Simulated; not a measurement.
# Pb2F6, PBE: a self-consistent calculation at fixed positions

Program: an electronic-structure code (development build), plane waves with its own PAW datasets. The cell is a known structure type with other elements put in, then strained and with its atoms displaced. It was generated, and needn't be a real material.

## Input

Lengths are in Å, energies in eV and positions fractional. Keys for the starting density, mixing and convergence are left out.

```yaml
crystal:
  lattice:
    - [2.681606, -4.980814, 0.016057]
    - [2.712639, -1.725281, -4.567212]
    - [5.998687, 0.056448, -0.000514]
  atoms:
    - { symbol: Pb, position: [0.045397, 0.957185, 0.037623] }
    - { symbol: Pb, position: [0.520826, 0.442114, 0.509939] }
    - { symbol: F, position: [0.35615, 0.780945, 0.747049] }
    - { symbol: F, position: [0.174459, 0.325159, 0.738401] }
    - { symbol: F, position: [0.73414, 0.134291, 0.780179] }
    - { symbol: F, position: [0.653448, 0.228656, 0.250864] }
    - { symbol: F, position: [0.888239, 0.646635, 0.252047] }
    - { symbol: F, position: [0.259787, 0.859516, 0.23441] }
kpoints:
  mp_grid: { grid: [4, 4, 4], shift: [0.5, 0.5, 0.0] }
magnetization:
  spin_polarized: false
scf:
  occupations: { method: fermi_dirac }
  lower_state_search: "off"
hamiltonian:
  pseudopotentials: { kind: paw }
  xc: pbe
basis:
  ecutwfc: 420
```

## Result

- Free energy: -28659.8349 eV per cell, -3582.4794 eV per atom (its zero depends on the PAW datasets)
- Energy extrapolated to zero smearing: -28659.8300 eV per cell
- Valence electrons: 70
- k-points at the start of the run: 32
- Spin: not polarised

Electrons near each atom are the smooth valence density's integral over a sphere (radii in Å: Pb 1.40, F 0.96). The spheres may overlap, only waves up to 11 Å⁻¹ are summed, and the values aren't ionic charges.

| Atom | Electrons |
|---|---|
| Pb 1 | 12.67 |
| Pb 2 | 12.27 |
| F 3 | 6.70 |
| F 4 | 6.75 |
| F 5 | 6.72 |
| F 6 | 6.74 |
| F 7 | 6.75 |
| F 8 | 6.85 |

Long-wave Fourier components of the smooth valence density, as its integral over the cell times exp(-iG·r), in electrons:

| h k l | d, Å | Re | Im |
|---|---|---|---|
| 0 0 1 | 5.018 | 0.76 | -1.81 |
| 1 0 0 | 4.680 | -1.31 | -2.80 |
| 1 1 1 | 4.642 | 3.06 | -4.70 |
| 0 1 0 | 4.573 | 3.79 | -1.41 |
| 0 1 1 | 4.113 | 27.4 | 4.42 |
| 1 0 1 | 4.077 | 24.4 | -7.87 |
| 1 1 0 | 4.072 | 23.7 | 3.13 |
| 1 0 -1 | 3.007 | 8.14 | 2.13 |
| 1 1 2 | 2.989 | 7.24 | -2.30 |
| 0 1 -1 | 2.937 | 7.68 | 5.08 |
| 2 1 1 | 2.828 | -0.25 | -1.60 |
| 1 -1 0 | 2.810 | -2.48 | -7.94 |
| 1 2 1 | 2.792 | -0.49 | 4.05 |
| 0 1 2 | 2.584 | -0.94 | -1.84 |

This state isn't known to be the ground state.
